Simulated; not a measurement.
# Hf2Si2Se2, LDA: a self-consistent calculation at fixed positions

Program: an electronic-structure code (development build), plane waves with its own PAW datasets. The cell is disordered. It was generated, and needn't be a real material.

## Input

Lengths are in Å, energies in eV and positions fractional. Keys for the starting density, mixing and convergence are left out.

```yaml
crystal:
  lattice:
    - [4.286244, 0.069382, -0.298216]
    - [0.747463, 5.367474, 0.275421]
    - [-0.202137, 0.599702, 5.416788]
  atoms:
    - { symbol: Hf, position: [0.850535, 0.028797, 0.404195] }
    - { symbol: Hf, position: [0.622322, 0.514265, 0.63346] }
    - { symbol: Si, position: [0.11522, 0.703189, 0.843717] }
    - { symbol: Si, position: [0.358899, 0.843059, 0.181563] }
    - { symbol: Se, position: [0.387856, 0.05869, 0.751737] }
    - { symbol: Se, position: [0.820392, 0.530525, 0.153418] }
kpoints:
  mp_grid: { grid: [4, 4, 4], shift: [0.0, 0.5, 0.0] }
magnetization:
  spin_polarized: false
scf:
  occupations: { method: fermi_dirac, width: 0.1447 }
  lower_state_search: "off"
hamiltonian:
  pseudopotentials: { kind: paw }
  xc: lda
basis:
  ecutwfc: 420
```

## Result

- Free energy: -42937.4120 eV per cell, -7156.2353 eV per atom (its zero depends on the PAW datasets)
- Energy extrapolated to zero smearing: -42937.2561 eV per cell
- Valence electrons: 92
- k-points at the start of the run: 32
- Spin: not polarised

Electrons near each atom are the smooth valence density's integral over a sphere (radii in Å: Hf 1.40, Si 1.40, Se 1.40). The spheres may overlap, only waves up to 11 Å⁻¹ are summed, and the values aren't ionic charges.

| Atom | Electrons |
|---|---|
| Hf 1 | 23.97 |
| Hf 2 | 23.99 |
| Si 3 | 3.71 |
| Si 4 | 3.62 |
| Se 5 | 15.16 |
| Se 6 | 15.22 |

Long-wave Fourier components of the smooth valence density, as its integral over the cell times exp(-iG·r), in electrons:

| h k l | d, Å | Re | Im |
|---|---|---|---|
| 0 0 1 | 5.343 | -22.8 | 6.25 |
| 0 1 0 | 5.285 | -0.25 | 0.43 |
| 1 0 0 | 4.213 | -6.74 | 31.3 |
| 0 1 1 | 4.130 | -6.87 | -1.07 |
| 1 1 0 | 3.604 | 9.31 | -15.0 |
| 1 0 -1 | 3.540 | -12.2 | 11.3 |
| 0 1 -1 | 3.470 | -12.0 | 9.34 |
| 1 0 1 | 3.116 | 16.9 | -41.8 |
| 1 -1 0 | 3.052 | 11.3 | -16.0 |
| 1 1 1 | 2.996 | -10.2 | -9.51 |
| 1 1 -1 | 2.979 | -32.3 | -2.39 |
| 1 -1 -1 | 2.904 | -35.2 | -14.7 |
| 0 0 2 | 2.671 | -10.2 | -10.0 |
| 0 2 0 | 2.642 | 46.0 | -18.6 |

This state isn't known to be the ground state.
